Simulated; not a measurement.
# N8Tb2Sb2, PBE: a self-consistent calculation at fixed positions

Program: an electronic-structure code (development build), plane waves with its own PAW datasets. The cell is disordered. It was generated, and needn't be a real material.

## Input

Lengths are in Å, energies in eV and positions fractional. Keys for the starting density, mixing and convergence are left out.

```yaml
crystal:
  lattice:
    - [5.746497, 1.530264, -0.915512]
    - [0.683672, 5.700856, 0.289462]
    - [-0.568547, -0.712212, 6.368403]
  atoms:
    - { symbol: "N", position: [0.116933, 0.632326, 0.006179] }
    - { symbol: "N", position: [0.647349, 0.82601, 0.676036] }
    - { symbol: "N", position: [0.532411, 0.550677, 0.685802] }
    - { symbol: "N", position: [0.446111, 0.481021, 0.94366] }
    - { symbol: "N", position: [0.760778, 0.12818, 0.837574] }
    - { symbol: "N", position: [0.732715, 0.633121, 0.9575] }
    - { symbol: "N", position: [0.846057, 0.905748, 0.090376] }
    - { symbol: "N", position: [0.39928, 0.755553, 0.149167] }
    - { symbol: Tb, position: [0.349123, 0.237158, 0.395026] }
    - { symbol: Tb, position: [0.033389, 0.873154, 0.542644] }
    - { symbol: Sb, position: [0.766353, 0.466675, 0.390306] }
    - { symbol: Sb, position: [0.405248, 0.07264, 0.913033] }
kpoints:
  mp_grid: { grid: [4, 4, 3], shift: [0.5, 0.0, 0.5] }
magnetization:
  spin_polarized: false
scf:
  occupations: { method: fermi_dirac }
  lower_state_search: "off"
hamiltonian:
  pseudopotentials: { kind: paw }
  xc: pbe
basis:
  ecutwfc: 420
```

## Result

- Free energy: -35895.9344 eV per cell, -2991.3279 eV per atom (its zero depends on the PAW datasets)
- Energy extrapolated to zero smearing: -35895.0290 eV per cell
- Valence electrons: 108
- k-points at the start of the run: 24
- Spin: not polarised

Electrons near each atom are the smooth valence density's integral over a sphere (radii in Å: N 1.02, Tb 1.40, Sb 1.40). The spheres may overlap, only waves up to 11 Å⁻¹ are summed, and the values aren't ionic charges.

| Atom | Electrons |
|---|---|
| N 1 | 4.28 |
| N 2 | 4.44 |
| N 3 | 4.43 |
| N 4 | 4.34 |
| N 5 | 4.33 |
| N 6 | 4.29 |
| N 7 | 4.38 |
| N 8 | 4.40 |
| Tb 9 | 16.78 |
| Tb 10 | 16.76 |
| Sb 11 | 12.96 |
| Sb 12 | 12.95 |

Long-wave Fourier components of the smooth valence density, as its integral over the cell times exp(-iG·r), in electrons:

| h k l | d, Å | Re | Im |
|---|---|---|---|
| 0 0 1 | 6.204 | -9.52 | 1.40 |
| 1 0 0 | 5.431 | -11.7 | -0.82 |
| 0 1 0 | 5.366 | 5.67 | 2.44 |
| 1 1 0 | 4.745 | -4.49 | 6.41 |
| 1 0 -1 | 4.729 | -10.3 | 2.22 |
| 1 1 -1 | 4.195 | -4.09 | -4.76 |
| 0 1 1 | 4.113 | -5.85 | 15.4 |
| 0 1 -1 | 4.006 | 10.2 | -5.42 |
| 1 0 1 | 3.651 | -16.3 | -2.21 |
| 1 1 1 | 3.451 | -10.1 | 5.02 |
| 1 -1 0 | 3.282 | 14.8 | -27.1 |
| 1 -1 -1 | 3.130 | -9.05 | 16.7 |
| 0 0 2 | 3.102 | 22.3 | 17.4 |
| 1 0 -2 | 3.050 | 6.85 | 8.23 |

This state isn't known to be the ground state.
